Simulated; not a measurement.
# Se2TlNi2, r2SCAN with spin-orbit coupling: a self-consistent calculation at fixed positions

Program: an electronic-structure code (development build), plane waves with its own PAW datasets. The cell matches entry 1538736 of the Crystallography Open Database, at 1.049 times its volume per atom.

## Input

Lengths are in Å, energies in eV and positions fractional. Keys for the starting density, mixing and convergence are left out.

```yaml
crystal:
  lattice:
    - [0.0, 3.950191, 0.0]
    - [3.950191, 0.0, 0.0]
    - [1.975096, 1.975096, -6.813775]
  atoms:
    - { symbol: Se, position: [0.36, 0.36, 0.28] }
    - { symbol: Se, position: [0.64, 0.64, 0.72] }
    - { symbol: Tl, position: [0.0, 0.0, 0.0] }
    - { symbol: Ni, position: [0.75, 0.25, 0.5] }
    - { symbol: Ni, position: [0.25, 0.75, 0.5] }
kpoints:
  mp_grid: { grid: [5, 5, 3], shift: [0.5, 0.5, 0.0] }
magnetization:
  noncollinear: true
  spin_orbit: true
scf:
  occupations: { method: fermi_dirac }
hamiltonian:
  pseudopotentials: { kind: paw_fr }
  xc: r2scan
basis:
  ecutwfc: 500
```

## Result

- Free energy: -34063.9333 eV per cell, -6812.7867 eV per atom (its zero depends on the PAW datasets)
- Energy extrapolated to zero smearing: -34063.8194 eV per cell
- Valence electrons: 81
- k-points at the start of the run: 24
- Spin: spinor wavefunctions, with every site's spin moment under 0.01 μB

Electrons near each atom are the smooth valence density's integral over a sphere (radii in Å: Se 1.40, Tl 1.40, Ni 1.38). The spheres may overlap, only waves up to 11 Å⁻¹ are summed, and the values aren't ionic charges.

| Atom | Electrons |
|---|---|
| Se 1 | 15.06 |
| Se 2 | 15.06 |
| Tl 3 | 11.13 |
| Ni 4 | 17.49 |
| Ni 5 | 17.49 |

Long-wave Fourier components of the smooth valence density, as the integral over the cell of the density times exp(-iG·r), in electrons:

| h k l | d, Å | Re | Im |
|---|---|---|---|
| 0 0 1 | 6.814 | -28.1 | 0.00 |
| 0 1 0 | 3.794 | -7.28 | 0.00 |
| 0 1 1 | 3.794 | -7.28 | 0.00 |
| 1 0 0 | 3.794 | -7.28 | 0.00 |
| 1 0 1 | 3.794 | -7.28 | 0.00 |
| 0 0 2 | 3.407 | 14.8 | 0.00 |
| 0 1 2 | 2.981 | 25.8 | 0.00 |
| 0 1 -1 | 2.981 | 25.8 | 0.00 |
| 1 0 2 | 2.981 | 25.8 | 0.00 |
| 1 0 -1 | 2.981 | 25.8 | 0.00 |
| 1 1 1 | 2.793 | 0.85 | 0.00 |
| 1 -1 0 | 2.793 | 0.85 | 0.00 |
| 1 1 0 | 2.584 | 27.3 | 0.00 |
| 1 1 2 | 2.584 | 27.3 | 0.00 |

A later search on this cell and these settings reached a state 36 meV per atom lower, so the state above isn't the ground state.
